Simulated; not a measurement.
# AmO2, a composed functional: a self-consistent calculation at fixed positions

Program: an electronic-structure code (development build), plane waves with its own PAW datasets. The cell matches entry 9008998 of the Crystallography Open Database, at 1.003 times its volume per atom.

## Input

Lengths are in Å, energies in eV and positions fractional. Keys for the starting density, mixing and convergence are left out.

```yaml
crystal:
  lattice:
    - [0.0, 2.690561, 2.690561]
    - [2.690561, 0.0, 2.690561]
    - [2.690561, 2.690561, 0.0]
  atoms:
    - { symbol: Am, position: [0.0, 0.0, 0.0] }
    - { symbol: O, position: [0.25, 0.25, 0.25] }
    - { symbol: O, position: [0.75, 0.75, 0.75] }
kpoints:
  mp_grid: { grid: [6, 6, 6], shift: [0.0, 0.0, 0.0] }
magnetization:
  spin_polarized: false
scf:
  occupations: { method: fermi_dirac }
  lower_state_search: "off"
hamiltonian:
  pseudopotentials: { kind: paw }
  xc:
    exchange: { pbe: { weight: 1.0, kappa: 0.727, mu: 0.1465 } }
    correlation: lda
basis:
  ecutwfc: 420
```

## Result

- Free energy: -16702.9647 eV per cell, -5567.6549 eV per atom (its zero depends on the PAW datasets)
- Energy extrapolated to zero smearing: -16702.7482 eV per cell
- Valence electrons: 29
- k-points at the start of the run: 16
- Spin: not polarised

Electrons near each atom are the smooth valence density's integral over a sphere (radii in Å: Am 1.40, O 0.95). The spheres may overlap, only waves up to 11 Å⁻¹ are summed, and the values aren't ionic charges.

| Atom | Electrons |
|---|---|
| Am 1 | 14.45 |
| O 2 | 5.70 |
| O 3 | 5.70 |

Long-wave Fourier components of the smooth valence density, as the integral over the cell of the density times exp(-iG·r), in electrons:

| h k l | d, Å | Re | Im |
|---|---|---|---|
| 0 0 1 | 3.107 | 8.92 | 0.00 |
| 0 1 0 | 3.107 | 8.92 | 0.00 |
| 1 0 0 | 3.107 | 8.92 | 0.00 |
| 1 1 1 | 3.107 | 8.92 | 0.00 |
| 0 1 1 | 2.691 | -0.89 | 0.00 |
| 1 0 1 | 2.691 | -0.89 | 0.00 |
| 1 1 0 | 2.691 | -0.89 | 0.00 |
| 0 1 -1 | 1.903 | 9.71 | 0.00 |
| 1 0 -1 | 1.903 | 9.71 | 0.00 |
| 1 1 2 | 1.903 | 9.71 | 0.00 |
| 1 2 1 | 1.903 | 9.71 | 0.00 |
| 1 -1 0 | 1.903 | 9.71 | 0.00 |
| 2 1 1 | 1.903 | 9.71 | 0.00 |
| 0 1 2 | 1.623 | 2.64 | 0.00 |

This state isn't known to be the ground state.
